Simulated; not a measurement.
# Au4Rb4Se4, PBE: a self-consistent calculation at fixed positions

Program: an electronic-structure code (development build), plane waves with its own PAW datasets. The cell is disordered. It was generated, and needn't be a real material.

## Input

Lengths are in Å, energies in eV and positions fractional. Keys for the starting density, mixing and convergence are left out.

```yaml
crystal:
  lattice:
    - [7.398946, -0.640506, 1.294237]
    - [2.096424, 4.706583, 5.415703]
    - [0.539331, -3.44352, 7.604665]
  atoms:
    - { symbol: Au, position: [0.344707, 0.954314, 0.866103] }
    - { symbol: Au, position: [0.914133, 0.806729, 0.853963] }
    - { symbol: Au, position: [0.526624, 0.854635, 0.559805] }
    - { symbol: Au, position: [0.236469, 0.235545, 0.5234] }
    - { symbol: Rb, position: [0.538032, 0.532126, 0.282339] }
    - { symbol: Rb, position: [0.974442, 0.021534, 0.18515] }
    - { symbol: Rb, position: [0.452583, 0.123877, 0.135449] }
    - { symbol: Rb, position: [0.792895, 0.37632, 0.733735] }
    - { symbol: Se, position: [0.172116, 0.838657, 0.546595] }
    - { symbol: Se, position: [0.224049, 0.604959, 0.035898] }
    - { symbol: Se, position: [0.746605, 0.081464, 0.556411] }
    - { symbol: Se, position: [0.957507, 0.549481, 0.314457] }
kpoints:
  mp_grid: { grid: [3, 3, 3], shift: [0.0, 0.0, 0.0] }
magnetization:
  spin_polarized: false
scf:
  occupations: { method: fermi_dirac }
  lower_state_search: "off"
hamiltonian:
  pseudopotentials: { kind: paw }
  xc: pbe
basis:
  ecutwfc: 420
```

## Result

- Free energy: -87544.9695 eV per cell, -7295.4141 eV per atom (its zero depends on the PAW datasets)
- Energy extrapolated to zero smearing: -87544.8971 eV per cell
- Valence electrons: 176
- k-points at the start of the run: 14
- Spin: not polarised

Electrons near each atom are the smooth valence density's integral over a sphere (radii in Å: Au 1.40, Rb 1.40, Se 1.40). The spheres may overlap, only waves up to 11 Å⁻¹ are summed, and the values aren't ionic charges.

| Atom | Electrons |
|---|---|
| Au 1 | 17.74 |
| Au 2 | 17.65 |
| Au 3 | 17.73 |
| Au 4 | 17.68 |
| Rb 5 | 7.48 |
| Rb 6 | 7.49 |
| Rb 7 | 7.48 |
| Rb 8 | 7.47 |
| Se 9 | 14.81 |
| Se 10 | 14.86 |
| Se 11 | 14.85 |
| Se 12 | 14.84 |

Long-wave Fourier components of the smooth valence density, as the integral over the cell of the density times exp(-iG·r), in electrons:

| h k l | d, Å | Re | Im |
|---|---|---|---|
| 0 0 1 | 7.538 | -25.5 | 15.7 |
| 1 0 0 | 7.014 | 7.87 | -21.0 |
| 0 1 0 | 6.534 | 29.4 | 26.4 |
| 0 1 1 | 6.169 | -25.1 | 49.3 |
| 1 1 1 | 5.791 | 19.8 | 17.6 |
| 1 1 0 | 5.605 | -12.6 | 5.51 |
| 1 0 1 | 5.500 | 4.73 | -14.4 |
| 1 0 -1 | 4.834 | 7.31 | -2.60 |
| 1 -1 0 | 4.238 | -21.8 | -10.5 |
| 0 1 -1 | 4.235 | -2.53 | -17.0 |
| 1 1 2 | 3.984 | 5.26 | -3.78 |
| 1 -1 -1 | 3.972 | -5.83 | -8.92 |
| 0 1 2 | 3.943 | 6.23 | -8.97 |
| 1 1 -1 | 3.806 | 3.15 | 13.0 |

This state isn't known to be the ground state.
